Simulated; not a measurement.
# Ru6Al3Nb3, PBE: a self-consistent calculation at fixed positions

Program: an electronic-structure code (development build), plane waves with its own PAW datasets. The cell is a slab in vacuum. It was generated, and needn't be a real material.

## Input

Lengths are in Å, energies in eV and positions fractional. Keys for the starting density, mixing and convergence are left out.

```yaml
crystal:
  lattice:
    - [4.411295, 0.0, 0.0]
    - [-0.009373, -4.431015, 0.0]
    - [0.0, 0.0, 19.099969]
  atoms:
    - { symbol: Ru, position: [0.373449, 0.880222, 0.126232] }
    - { symbol: Ru, position: [0.872031, 0.365548, 0.287133] }
    - { symbol: Ru, position: [0.369438, 0.857293, 0.447907] }
    - { symbol: Ru, position: [0.882551, 0.365467, 0.12131] }
    - { symbol: Ru, position: [0.374125, 0.876126, 0.284233] }
    - { symbol: Ru, position: [0.864972, 0.354849, 0.44973] }
    - { symbol: Al, position: [0.877304, 0.872932, 0.043143] }
    - { symbol: Al, position: [0.373593, 0.366224, 0.205988] }
    - { symbol: Al, position: [0.87892, 0.860053, 0.367604] }
    - { symbol: Nb, position: [0.378889, 0.370596, 0.0403] }
    - { symbol: Nb, position: [0.883226, 0.878015, 0.204911] }
    - { symbol: Nb, position: [0.350431, 0.356411, 0.36593] }
kpoints:
  mp_grid: { grid: [4, 4, 1], shift: [0.0, 0.0, 0.0] }
magnetization:
  spin_polarized: false
scf:
  occupations: { method: fermi_dirac }
  lower_state_search: "off"
hamiltonian:
  pseudopotentials: { kind: paw }
  xc: pbe
basis:
  ecutwfc: 420
```

## Result

- Free energy: -50540.9986 eV per cell, -4211.7499 eV per atom (its zero depends on the PAW datasets)
- Energy extrapolated to zero smearing: -50540.8475 eV per cell
- Valence electrons: 144
- k-points at the start of the run: 10
- Spin: not polarised

Electrons near each atom are the smooth valence density's integral over a sphere (radii in Å: Ru 1.40, Al 1.40, Nb 1.40). The spheres may overlap, only waves up to 11 Å⁻¹ are summed, and the values aren't ionic charges.

| Atom | Electrons |
|---|---|
| Ru 1 | 15.26 |
| Ru 2 | 15.30 |
| Ru 3 | 14.91 |
| Ru 4 | 15.24 |
| Ru 5 | 15.31 |
| Ru 6 | 14.89 |
| Al 7 | 2.08 |
| Al 8 | 2.41 |
| Al 9 | 2.35 |
| Nb 10 | 11.15 |
| Nb 11 | 11.50 |
| Nb 12 | 11.46 |

Long-wave Fourier components of the smooth valence density, as its integral over the cell times exp(-iG·r), in electrons:

| h k l | d, Å | Re | Im |
|---|---|---|---|
| 0 0 1 | 19.100 | -5.45 | -93.6 |
| 0 0 2 | 9.550 | -3.88 | 0.57 |
| 0 0 3 | 6.367 | -7.78 | -29.8 |
| 0 0 4 | 4.775 | -3.02 | 1.91 |
| 0 1 0 | 4.431 | -2.80 | -7.99 |
| 1 0 0 | 4.411 | -4.03 | -6.85 |
| 0 1 1 | 4.316 | -1.74 | -2.24 |
| 0 1 -1 | 4.316 | 1.73 | 1.87 |
| 1 0 1 | 4.298 | -1.96 | -0.70 |
| 1 0 -1 | 4.298 | 1.54 | 0.73 |
| 0 1 2 | 4.019 | -4.05 | -14.5 |
| 0 1 -2 | 4.019 | -15.4 | -3.14 |
| 1 0 2 | 4.005 | -2.74 | -12.3 |
| 1 0 -2 | 4.005 | -13.8 | -1.97 |

This state isn't known to be the ground state.
